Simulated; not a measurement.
# Cs2TiCl6, PBE: a self-consistent calculation at fixed positions

Program: an electronic-structure code (development build), plane waves with its own PAW datasets. The cell is a known structure type with other elements put in, at an estimated volume. It was generated, and needn't be a real material.

## Input

Lengths are in Å, energies in eV and positions fractional. Keys for the starting density, mixing and convergence are left out.

```yaml
crystal:
  lattice:
    - [0.0, 5.175589, 5.175589]
    - [5.175589, 0.0, 5.175589]
    - [5.175589, 5.175589, 0.0]
  atoms:
    - { symbol: Cs, position: [0.25, 0.25, 0.25] }
    - { symbol: Cs, position: [0.75, 0.75, 0.75] }
    - { symbol: Ti, position: [0.0, 0.0, 0.0] }
    - { symbol: Cl, position: [0.2306, 0.7694, 0.2306] }
    - { symbol: Cl, position: [0.2306, 0.7694, 0.7694] }
    - { symbol: Cl, position: [0.7694, 0.2306, 0.7694] }
    - { symbol: Cl, position: [0.7694, 0.2306, 0.2306] }
    - { symbol: Cl, position: [0.2306, 0.2306, 0.7694] }
    - { symbol: Cl, position: [0.7694, 0.7694, 0.2306] }
kpoints:
  mp_grid: { grid: [3, 3, 3], shift: [0.0, 0.0, 0.0] }
magnetization:
  spin_polarized: false
scf:
  occupations: { method: fermi_dirac }
  lower_state_search: "off"
hamiltonian:
  pseudopotentials: { kind: paw }
  xc: pbe
basis:
  ecutwfc: 420
```

## Result

- Free energy: -20334.9131 eV per cell, -2259.4348 eV per atom (its zero depends on the PAW datasets)
- Energy extrapolated to zero smearing: -20334.9131 eV per cell
- Valence electrons: 72
- k-points at the start of the run: 4
- Spin: not polarised

Electrons near each atom are the smooth valence density's integral over a sphere (radii in Å: Cs 1.40, Ti 1.40, Cl 1.28). The spheres may overlap, only waves up to 11 Å⁻¹ are summed, and the values aren't ionic charges.

| Atom | Electrons |
|---|---|
| Cs 1 | 6.69 |
| Cs 2 | 6.69 |
| Ti 3 | 10.91 |
| Cl 4 | 6.21 |
| Cl 5 | 6.21 |
| Cl 6 | 6.21 |
| Cl 7 | 6.21 |
| Cl 8 | 6.21 |
| Cl 9 | 6.21 |

Long-wave Fourier components of the smooth valence density, as its integral over the cell times exp(-iG·r), in electrons:

| h k l | d, Å | Re | Im |
|---|---|---|---|
| 0 0 1 | 5.976 | 14.4 | 0.00 |
| 0 1 0 | 5.976 | 14.4 | 0.00 |
| 1 0 0 | 5.976 | 14.4 | 0.00 |
| 1 1 1 | 5.976 | 14.4 | 0.00 |
| 0 1 1 | 5.176 | 9.31 | 0.00 |
| 1 0 1 | 5.176 | 9.31 | 0.00 |
| 1 1 0 | 5.176 | 9.31 | 0.00 |
| 0 1 -1 | 3.660 | 8.12 | 0.00 |
| 1 0 -1 | 3.660 | 8.12 | 0.00 |
| 1 1 2 | 3.660 | 8.12 | 0.00 |
| 1 2 1 | 3.660 | 8.12 | 0.00 |
| 1 -1 0 | 3.660 | 8.12 | 0.00 |
| 2 1 1 | 3.660 | 8.12 | 0.00 |
| 0 1 2 | 3.121 | 6.43 | 0.00 |

This state isn't known to be the ground state.
